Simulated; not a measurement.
# Bi5I6Ag2, a composed functional: a self-consistent calculation at fixed positions

Program: an electronic-structure code (development build), plane waves with its own PAW datasets. The system is an isolated atom, molecule or cluster in a periodic box.

## Input

Lengths are in Å, energies in eV and positions fractional. Keys for the starting density, mixing and convergence are left out.

```yaml
crystal:
  lattice:
    - [17.959097, 0.0, 0.0]
    - [0.0, 17.959097, 0.0]
    - [0.0, 0.0, 17.959097]
  atoms:
    - { symbol: Bi, position: [0.5, 0.5, 0.5] }
    - { symbol: I, position: [0.405872677, 0.381446614, 0.453951089] }
    - { symbol: I, position: [0.405872677, 0.618553386, 0.453951089] }
    - { symbol: Bi, position: [0.5, 0.737106772, 0.5] }
    - { symbol: I, position: [0.402112659, 0.5, 0.637196499] }
    - { symbol: Bi, position: [0.307985336, 0.618553386, 0.591147587] }
    - { symbol: Bi, position: [0.307985336, 0.381446614, 0.591147587] }
    - { symbol: I, position: [0.402112659, 0.737106772, 0.637196499] }
    - { symbol: Bi, position: [0.5, 0.262893228, 0.5] }
    - { symbol: I, position: [0.402112659, 0.262893228, 0.637196499] }
    - { symbol: I, position: [0.545401151, 0.5, 0.333552502] }
    - { symbol: Ag, position: [0.436142425, 0.381446614, 0.291879675] }
    - { symbol: Ag, position: [0.436142425, 0.618553386, 0.291879675] }
kpoints:
  mp_grid: { grid: [1, 1, 1], shift: [0.0, 0.0, 0.0] }
magnetization:
  spin_polarized: false
scf:
  occupations: { method: gaussian, width: 0.0225 }
  lower_state_search: "off"
hamiltonian:
  pseudopotentials: { kind: paw }
  xc: { exchange: { pbe: 0.41, rpbe: 0.59 }, correlation: pbesol }
basis:
  ecutwfc: 420
```

## Result

- Free energy: -122481.8362 eV per cell, -9421.6797 eV per atom (its zero depends on the PAW datasets)
- Energy extrapolated to zero smearing: -122481.8262 eV per cell
- Valence electrons: 215
- k-points at the start of the run: 1
- Spin: not polarised

Electrons near each atom are the smooth valence density's integral over a sphere (radii in Å: Bi 1.40, I 1.40, Ag 1.40). The spheres may overlap, only waves up to 11 Å⁻¹ are summed, and the values aren't ionic charges.

| Atom | Electrons |
|---|---|
| Bi 1 | 12.78 |
| I 2 | 15.13 |
| I 3 | 15.13 |
| Bi 4 | 12.75 |
| I 5 | 15.13 |
| Bi 6 | 12.82 |
| Bi 7 | 12.82 |
| I 8 | 15.08 |
| Bi 9 | 12.75 |
| I 10 | 15.08 |
| I 11 | 15.07 |
| Ag 12 | 17.84 |
| Ag 13 | 17.84 |

Long-wave Fourier components of the smooth valence density, as its integral over the cell times exp(-iG·r), in electrons:

| h k l | d, Å | Re | Im |
|---|---|---|---|
| 0 0 1 | 17.959 | -151 | -6.21 |
| 0 1 0 | 17.959 | -127 | 0.00 |
| 1 0 0 | 17.959 | -174 | -84.8 |
| 0 1 1 | 12.699 | 85.2 | 21.5 |
| 0 1 -1 | 12.699 | 85.2 | -21.5 |
| 1 0 1 | 12.699 | 142 | 78.2 |
| 1 0 -1 | 12.699 | 99.7 | 41.8 |
| 1 1 0 | 12.699 | 100 | 50.0 |
| 1 -1 0 | 12.699 | 100 | 50.0 |
| 1 1 1 | 10.369 | -74.2 | -63.5 |
| 1 1 -1 | 10.369 | -56.7 | -8.97 |
| 1 -1 1 | 10.369 | -74.2 | -63.5 |
| 1 -1 -1 | 10.369 | -56.7 | -8.97 |
| 0 0 2 | 8.979 | 32.7 | -22.7 |

This state isn't known to be the ground state.
